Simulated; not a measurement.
# Pd2Cu2Se10Rb2, r2SCAN: a self-consistent calculation at fixed positions

Program: an electronic-structure code (development build), plane waves with its own PAW datasets. The cell is strained, with displaced atoms. It was generated, and needn't be a real material.

## Input

Lengths are in Å, energies in eV and positions fractional. Keys for the starting density, mixing and convergence are left out.

```yaml
crystal:
  lattice:
    - [6.336598, -0.020282, 0.014387]
    - [-0.023571, 7.257581, 0.082617]
    - [-1.918073, 0.106104, 8.839457]
  atoms:
    - { symbol: Pd, position: [0.495128, 0.996891, 0.502995] }
    - { symbol: Pd, position: [0.500149, 0.500941, 0.490886] }
    - { symbol: Cu, position: [0.11175, 0.258149, 0.60891] }
    - { symbol: Cu, position: [0.899838, 0.749749, 0.403049] }
    - { symbol: Se, position: [0.717604, 0.246062, 0.647643] }
    - { symbol: Se, position: [0.269689, 0.753226, 0.36393] }
    - { symbol: Se, position: [0.704502, 0.250479, 0.896331] }
    - { symbol: Se, position: [0.282961, 0.749867, 0.098071] }
    - { symbol: Se, position: [0.038394, 0.745215, 0.657628] }
    - { symbol: Se, position: [0.96278, 0.243622, 0.352505] }
    - { symbol: Se, position: [0.305334, 0.991, 0.710115] }
    - { symbol: Se, position: [0.700357, 0.478453, 0.276519] }
    - { symbol: Se, position: [0.677371, 0.019781, 0.295242] }
    - { symbol: Se, position: [0.304397, 0.515138, 0.716997] }
    - { symbol: Rb, position: [0.253474, 0.246761, 0.041892] }
    - { symbol: Rb, position: [0.745997, 0.751104, 0.947136] }
kpoints:
  mp_grid: { grid: [3, 3, 2], shift: [0.0, 0.5, 0.5] }
magnetization:
  spin_polarized: false
scf:
  occupations: { method: methfessel_paxton, width: 0.0878 }
  lower_state_search: "off"
hamiltonian:
  pseudopotentials: { kind: paw }
  xc: r2scan
basis:
  ecutwfc: 500
```

## Result

- Free energy: -88578.9082 eV per cell, -5536.1818 eV per atom (its zero depends on the PAW datasets)
- Energy extrapolated to zero smearing: -88578.9082 eV per cell
- Valence electrons: 252
- k-points at the start of the run: 9
- Spin: not polarised

Electrons near each atom are the smooth valence density's integral over a sphere (radii in Å: Pd 1.40, Cu 1.40, Se 1.40, Rb 1.40). The spheres may overlap, only waves up to 11 Å⁻¹ are summed, and the values aren't ionic charges.

| Atom | Electrons |
|---|---|
| Pd 1 | 17.43 |
| Pd 2 | 17.29 |
| Cu 3 | 18.73 |
| Cu 4 | 18.66 |
| Se 5 | 15.17 |
| Se 6 | 15.12 |
| Se 7 | 15.06 |
| Se 8 | 14.94 |
| Se 9 | 15.11 |
| Se 10 | 15.09 |
| Se 11 | 15.09 |
| Se 12 | 15.04 |
| Se 13 | 15.09 |
| Se 14 | 15.06 |
| Rb 15 | 7.47 |
| Rb 16 | 7.45 |

Long-wave Fourier components of the smooth valence density, as its integral over the cell times exp(-iG·r), in electrons:

| h k l | d, Å | Re | Im |
|---|---|---|---|
| 0 0 1 | 8.842 | -73.5 | 2.63 |
| 0 1 0 | 7.256 | 0.07 | -1.12 |
| 1 0 0 | 6.196 | -9.12 | -2.54 |
| 0 1 1 | 5.673 | 25.2 | -0.63 |
| 1 0 -1 | 5.663 | -32.3 | 0.46 |
| 0 1 -1 | 5.548 | -28.8 | -0.90 |
| 1 -1 0 | 4.715 | -33.1 | -3.54 |
| 1 1 0 | 4.708 | 28.0 | 2.55 |
| 1 0 1 | 4.637 | 21.8 | 1.72 |
| 1 -1 -1 | 4.499 | -11.3 | -2.06 |
| 1 1 -1 | 4.430 | 18.4 | 1.69 |
| 0 0 2 | 4.421 | -5.24 | 2.10 |
| 1 0 -2 | 4.019 | 36.7 | -0.56 |
| 1 1 1 | 3.927 | -4.49 | -3.53 |

This state isn't known to be the ground state.
